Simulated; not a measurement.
# O8Se4, PBEsol with spin-orbit coupling: a self-consistent calculation at fixed positions

Program: an electronic-structure code (development build), plane waves with its own PAW datasets. The cell matches entry 1533907 of the Crystallography Open Database, at 0.988 times its volume per atom.

## Input

Lengths are in Å, energies in eV and positions fractional. Keys for the starting density, mixing and convergence are left out.

```yaml
crystal:
  lattice:
    - [5.050956, 0.0, 0.0]
    - [0.0, 4.451676, 0.0]
    - [0.0, 0.0, 7.499358]
  atoms:
    - { symbol: O, position: [0.247, 0.152, 0.841] }
    - { symbol: O, position: [0.753, 0.848, 0.341] }
    - { symbol: O, position: [0.753, 0.152, 0.841] }
    - { symbol: O, position: [0.247, 0.848, 0.341] }
    - { symbol: O, position: [0.5, 0.62, 0.961] }
    - { symbol: O, position: [0.5, 0.38, 0.461] }
    - { symbol: O, position: [0.0, 0.746, 0.672] }
    - { symbol: O, position: [0.0, 0.254, 0.172] }
    - { symbol: Se, position: [0.5, 0.2516, 0.0] }
    - { symbol: Se, position: [0.5, 0.7484, 0.5] }
    - { symbol: Se, position: [0.0, 0.1219, 0.3748] }
    - { symbol: Se, position: [0.0, 0.8781, 0.8748] }
kpoints:
  mp_grid: { grid: [4, 4, 3], shift: [0.5, 0.5, 0.0] }
magnetization:
  noncollinear: true
  spin_orbit: true
scf:
  occupations: { method: methfessel_paxton, width: 0.0108 }
hamiltonian:
  pseudopotentials: { kind: paw_fr }
  xc: pbesol
basis:
  ecutwfc: 420
```

## Result

- Free energy: -26172.4253 eV per cell, -2181.0354 eV per atom (its zero depends on the PAW datasets)
- Energy extrapolated to zero smearing: -26172.4253 eV per cell
- Valence electrons: 112
- k-points at the start of the run: 8
- Spin: spinor wavefunctions, with every site's spin moment under 0.01 μB

Electrons near each atom are the smooth valence density's integral over a sphere (radii in Å: O 0.95, Se 1.40). The spheres may overlap, only waves up to 11 Å⁻¹ are summed, and the values aren't ionic charges.

| Atom | Electrons |
|---|---|
| O 1 | 5.78 |
| O 2 | 5.78 |
| O 3 | 5.78 |
| O 4 | 5.78 |
| O 5 | 5.69 |
| O 6 | 5.69 |
| O 7 | 5.75 |
| O 8 | 5.75 |
| Se 9 | 16.25 |
| Se 10 | 16.25 |
| Se 11 | 16.63 |
| Se 12 | 16.63 |

Long-wave Fourier components of the smooth valence density, as its integral over the cell times exp(-iG·r), in electrons:

| h k l | d, Å | Re | Im |
|---|---|---|---|
| 1 0 0 | 5.051 | 0.44 | 0.00 |
| 0 1 0 | 4.452 | 22.2 | 0.00 |
| 0 1 1 | 3.828 | -8.69 | -19.0 |
| 0 1 -1 | 3.828 | 8.69 | -19.0 |
| 0 0 2 | 3.750 | 18.8 | 37.9 |
| 1 1 0 | 3.340 | 23.1 | 0.00 |
| 1 -1 0 | 3.340 | 23.1 | 0.00 |
| 1 1 1 | 3.051 | -16.6 | 21.6 |
| 1 1 -1 | 3.051 | 16.6 | 21.6 |
| 1 -1 1 | 3.051 | 16.6 | -21.6 |
| 1 -1 -1 | 3.051 | -16.6 | -21.6 |
| 1 0 2 | 3.011 | -34.0 | 10.2 |
| 1 0 -2 | 3.011 | -34.0 | -10.2 |
| 0 1 2 | 2.868 | -9.62 | 20.9 |

This state isn't known to be the ground state.
